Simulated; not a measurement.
# Am, PBEsol with spin-orbit coupling: a self-consistent calculation at fixed positions

Program: an electronic-structure code (development build), plane waves with its own PAW datasets. The cell matches entry 9008461 of the Crystallography Open Database, at 1.041 times its volume per atom.

## Input

Lengths are in Å, energies in eV and positions fractional. Keys for the starting density, mixing and convergence are left out.

```yaml
crystal:
  lattice:
    - [0.0, 2.480183, 2.480183]
    - [2.480183, 0.0, 2.480183]
    - [2.480183, 2.480183, 0.0]
  atoms:
    - { symbol: Am, position: [0.0, 0.0, 0.0] }
kpoints:
  mp_grid: { grid: [6, 6, 6], shift: [0.0, 0.0, 0.0] }
magnetization:
  noncollinear: true
  spin_orbit: true
scf:
  occupations: { method: fermi_dirac }
hamiltonian:
  pseudopotentials: { kind: paw_fr }
  xc: pbesol
basis:
  ecutwfc: 420
```

## Result

- Free energy: -15519.3106 eV per cell, -15519.3106 eV per atom (its zero depends on the PAW datasets)
- Energy extrapolated to zero smearing: -15519.2422 eV per cell
- Valence electrons: 17
- k-points at the start of the run: 16
- Spin: spinor wavefunctions, with every site's spin moment under 0.01 μB

Electrons near each atom are the smooth valence density's integral over a sphere (radii in Å: Am 1.40). The spheres may overlap, only waves up to 11 Å⁻¹ are summed, and the values aren't ionic charges.

| Atom | Electrons |
|---|---|
| Am 1 | 14.31 |

Long-wave Fourier components of the smooth valence density, as the integral over the cell of the density times exp(-iG·r), in electrons:

| h k l | d, Å | Re | Im |
|---|---|---|---|
| 0 0 1 | 2.864 | 8.04 | 0.00 |
| 0 1 0 | 2.864 | 8.04 | 0.00 |
| 1 0 0 | 2.864 | 8.04 | 0.00 |
| 1 1 1 | 2.864 | 8.04 | 0.00 |
| 0 1 1 | 2.480 | 6.64 | 0.00 |
| 1 0 1 | 2.480 | 6.64 | 0.00 |
| 1 1 0 | 2.480 | 6.64 | 0.00 |
| 0 1 -1 | 1.754 | 3.43 | 0.00 |
| 1 0 -1 | 1.754 | 3.43 | 0.00 |
| 1 1 2 | 1.754 | 3.43 | 0.00 |
| 1 -1 0 | 1.754 | 3.43 | 0.00 |
| 1 2 1 | 1.754 | 3.43 | 0.00 |
| 2 1 1 | 1.754 | 3.43 | 0.00 |
| 0 1 2 | 1.496 | 2.08 | 0.00 |

A later search on this cell and these settings reached a state 1685 meV per atom lower, so the state above isn't the ground state. An open f shell has many self-consistent states, and a run often ends in a higher one.
